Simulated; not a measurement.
# SrGaHSi, PBE: a self-consistent calculation at fixed positions

Program: an electronic-structure code (development build), plane waves with its own PAW datasets. The cell is strained, with displaced atoms. It was generated, and needn't be a real material.

## Input

Lengths are in Å, energies in eV and positions fractional. Keys for the starting density, mixing and convergence are left out.

```yaml
crystal:
  lattice:
    - [2.176401, 3.614334, 0.040984]
    - [-1.997507, 3.51105, -0.017435]
    - [0.069779, 0.01624, 4.780055]
  atoms:
    - { symbol: Sr, position: [0.998735, 0.01365, 0.006771] }
    - { symbol: Ga, position: [0.622539, 0.652409, 0.51363] }
    - { symbol: H, position: [0.624196, 0.66257, 0.917188] }
    - { symbol: Si, position: [0.296388, 0.349846, 0.415512] }
kpoints:
  mp_grid: { grid: [5, 5, 4], shift: [0.0, 0.5, 0.5] }
magnetization:
  spin_polarized: false
scf:
  occupations: { method: fermi_dirac }
  lower_state_search: "off"
hamiltonian:
  pseudopotentials: { kind: paw }
  xc: pbe
basis:
  ecutwfc: 420
```

## Result

- Free energy: -7980.2151 eV per cell, -1995.0538 eV per atom (its zero depends on the PAW datasets)
- Energy extrapolated to zero smearing: -7980.2116 eV per cell
- Valence electrons: 28
- k-points at the start of the run: 50
- Spin: not polarised

Electrons near each atom are the smooth valence density's integral over a sphere (radii in Å: Sr 1.40, Ga 1.40, H 0.66, Si 1.40). The spheres may overlap, only waves up to 11 Å⁻¹ are summed, and the values aren't ionic charges.

| Atom | Electrons |
|---|---|
| Sr 1 | 8.12 |
| Ga 2 | 12.24 |
| H 3 | 0.66 |
| Si 4 | 3.44 |

Long-wave Fourier components of the smooth valence density, as its integral over the cell times exp(-iG·r), in electrons:

| h k l | d, Å | Re | Im |
|---|---|---|---|
| 0 0 1 | 4.779 | -5.32 | -0.21 |
| 1 0 0 | 3.678 | -2.62 | 5.85 |
| 1 1 0 | 3.559 | 2.75 | -9.63 |
| 0 1 0 | 3.522 | -1.60 | 6.91 |
| 1 0 1 | 2.955 | 9.47 | -5.74 |
| 1 0 -1 | 2.876 | 11.8 | -4.06 |
| 0 1 -1 | 2.864 | 10.9 | -5.90 |
| 1 1 1 | 2.862 | 7.55 | 7.06 |
| 1 1 -1 | 2.847 | 4.56 | 7.19 |
| 0 1 1 | 2.807 | 8.06 | -6.88 |
| 0 0 2 | 2.389 | 11.6 | -0.78 |
| 2 1 0 | 2.108 | 8.83 | 4.42 |
| 1 -1 0 | 2.084 | 10.1 | 1.71 |
| 1 0 2 | 2.030 | -2.21 | 5.36 |

This state isn't known to be the ground state.
